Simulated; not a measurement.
# O6CaBa2W, a composed functional +U: a self-consistent calculation at fixed positions

Program: an electronic-structure code (development build), plane waves with its own PAW datasets. The cell matches entry 1529016 of the Crystallography Open Database, at 1.029 times its volume per atom.

## Input

Lengths are in Å, energies in eV and positions fractional. Keys for the starting density, mixing and convergence are left out.

```yaml
crystal:
  lattice:
    - [0.0, 5.987419, 0.0]
    - [5.987419, 0.0, 0.0]
    - [2.99371, 2.99371, -4.239154]
  atoms:
    - { symbol: O, position: [0.275, 0.211, 0.0] }
    - { symbol: O, position: [0.211, 0.725, 0.0] }
    - { symbol: O, position: [0.725, 0.789, 0.0] }
    - { symbol: O, position: [0.789, 0.275, 0.0] }
    - { symbol: Ca, position: [0.5, 0.5, 0.0] }
    - { symbol: Ba, position: [0.75, 0.25, 0.5] }
    - { symbol: Ba, position: [0.25, 0.75, 0.5] }
    - { symbol: W, position: [0.0, 0.0, 0.0] }
    - { symbol: O, position: [0.223, 0.223, 0.554] }
    - { symbol: O, position: [0.777, 0.777, 0.446] }
kpoints:
  mp_grid: { grid: [4, 4, 4], shift: [0.0, 0.0, 0.0] }
magnetization:
  spin_polarized: false
scf:
  occupations: { method: fermi_dirac }
  lower_state_search: "off"
hamiltonian:
  pseudopotentials: { kind: paw }
  xc: { exchange: r2scan, correlation: pbe }
  hubbard:
    projectors: all-electron-ortho-atomic
    sites: [{ species: W, l: d, u_eff: 2.42 }]
basis:
  ecutwfc: 500
```

## Result

- Free energy: -27567.8425 eV per cell, -2756.7843 eV per atom (its zero depends on the PAW datasets)
- Energy extrapolated to zero smearing: -27567.8425 eV per cell
- Valence electrons: 80
- k-points at the start of the run: 14
- Spin: not polarised

Electrons near each atom are the smooth valence density's integral over a sphere (radii in Å: O 0.95, Ca 1.40, Ba 1.40, W 1.40). The spheres may overlap, only waves up to 11 Å⁻¹ are summed, and the values aren't ionic charges.

| Atom | Electrons |
|---|---|
| O 1 | 5.72 |
| O 2 | 5.72 |
| O 3 | 5.72 |
| O 4 | 5.72 |
| Ca 5 | 8.87 |
| Ba 6 | 7.35 |
| Ba 7 | 7.35 |
| W 8 | 12.78 |
| O 9 | 5.78 |
| O 10 | 5.78 |

Eigenvalues of the Hubbard occupation matrices (for one spin):

- W 8 5d: 0.33 0.34 0.34 0.40 0.40

Long-wave Fourier components of the smooth valence density, as the integral over the cell of the density times exp(-iG·r), in electrons:

| h k l | d, Å | Re | Im |
|---|---|---|---|
| 0 1 0 | 4.891 | 5.43 | 0.00 |
| 0 1 1 | 4.891 | 5.43 | 0.00 |
| 1 0 0 | 4.891 | 5.43 | 0.00 |
| 1 0 1 | 4.891 | 5.43 | 0.00 |
| 0 0 1 | 4.239 | 17.0 | 0.00 |
| 1 1 1 | 4.234 | 15.4 | 0.00 |
| 1 -1 0 | 4.234 | 15.4 | 0.00 |
| 1 1 0 | 2.996 | 10.2 | 0.00 |
| 1 1 2 | 2.996 | 10.2 | 0.00 |
| 1 -1 1 | 2.996 | 10.2 | 0.00 |
| 1 -1 -1 | 2.996 | 10.2 | 0.00 |
| 0 2 1 | 2.994 | 11.8 | 0.00 |
| 2 0 1 | 2.994 | 11.8 | 0.00 |
| 0 1 2 | 2.556 | -2.42 | 0.00 |

This state isn't known to be the ground state.
